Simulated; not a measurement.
# K2Li2Pt2, a composed functional: a self-consistent calculation at fixed positions

Program: an electronic-structure code (development build), plane waves with its own PAW datasets. The cell is a known structure type with other elements put in, then strained and with its atoms displaced. It was generated, and needn't be a real material.

## Input

Lengths are in Å, energies in eV and positions fractional. Keys for the starting density, mixing and convergence are left out.

```yaml
crystal:
  lattice:
    - [2.65368, 4.593872, -0.053713]
    - [-2.665585, 4.600746, 0.007648]
    - [-0.100774, -0.043679, 8.555195]
  atoms:
    - { symbol: K, position: [0.970691, 0.976824, 0.004827] }
    - { symbol: K, position: [0.963451, 0.015378, 0.487425] }
    - { symbol: Li, position: [0.687534, 0.612403, 0.269424] }
    - { symbol: Li, position: [0.350846, 0.345002, 0.754213] }
    - { symbol: Pt, position: [0.352896, 0.406833, 0.221405] }
    - { symbol: Pt, position: [0.578592, 0.707315, 0.74449] }
kpoints:
  mp_grid: { grid: [4, 4, 2], shift: [0.0, 0.0, 0.0] }
magnetization:
  spin_polarized: false
scf:
  occupations: { method: fermi_dirac, width: 0.0429 }
  lower_state_search: "off"
hamiltonian:
  pseudopotentials: { kind: paw }
  xc: { exchange: r2scan, correlation: pbe }
basis:
  ecutwfc: 500
```

## Result

- Free energy: -28563.0500 eV per cell, -4760.5083 eV per atom (its zero depends on the PAW datasets)
- Energy extrapolated to zero smearing: -28563.0500 eV per cell
- Valence electrons: 60
- k-points at the start of the run: 20
- Spin: not polarised

Electrons near each atom are the smooth valence density's integral over a sphere (radii in Å: K 1.40, Li 1.40, Pt 1.40). The spheres may overlap, only waves up to 11 Å⁻¹ are summed, and the values aren't ionic charges.

| Atom | Electrons |
|---|---|
| K 1 | 7.83 |
| K 2 | 7.81 |
| Li 3 | 2.42 |
| Li 4 | 2.34 |
| Pt 5 | 16.87 |
| Pt 6 | 16.83 |

Long-wave Fourier components of the smooth valence density, as its integral over the cell times exp(-iG·r), in electrons:

| h k l | d, Å | Re | Im |
|---|---|---|---|
| 0 0 1 | 8.553 | 2.23 | -0.59 |
| 0 1 0 | 4.609 | -5.79 | 6.06 |
| 1 0 0 | 4.598 | -10.9 | -1.84 |
| 1 1 0 | 4.597 | 9.31 | 3.36 |
| 0 0 2 | 4.277 | -18.6 | -4.68 |
| 1 0 -1 | 4.093 | 12.8 | 2.32 |
| 0 1 1 | 4.083 | -19.5 | 6.93 |
| 1 1 -1 | 4.067 | -23.2 | 9.11 |
| 1 1 1 | 4.032 | 23.2 | -0.31 |
| 0 1 -1 | 4.032 | 15.9 | -7.88 |
| 1 0 1 | 4.008 | -14.4 | -7.68 |
| 1 0 -2 | 3.172 | 32.0 | 1.79 |
| 0 1 2 | 3.159 | 23.4 | -0.83 |
| 1 1 -2 | 3.147 | 9.58 | 2.50 |

This state isn't known to be the ground state.
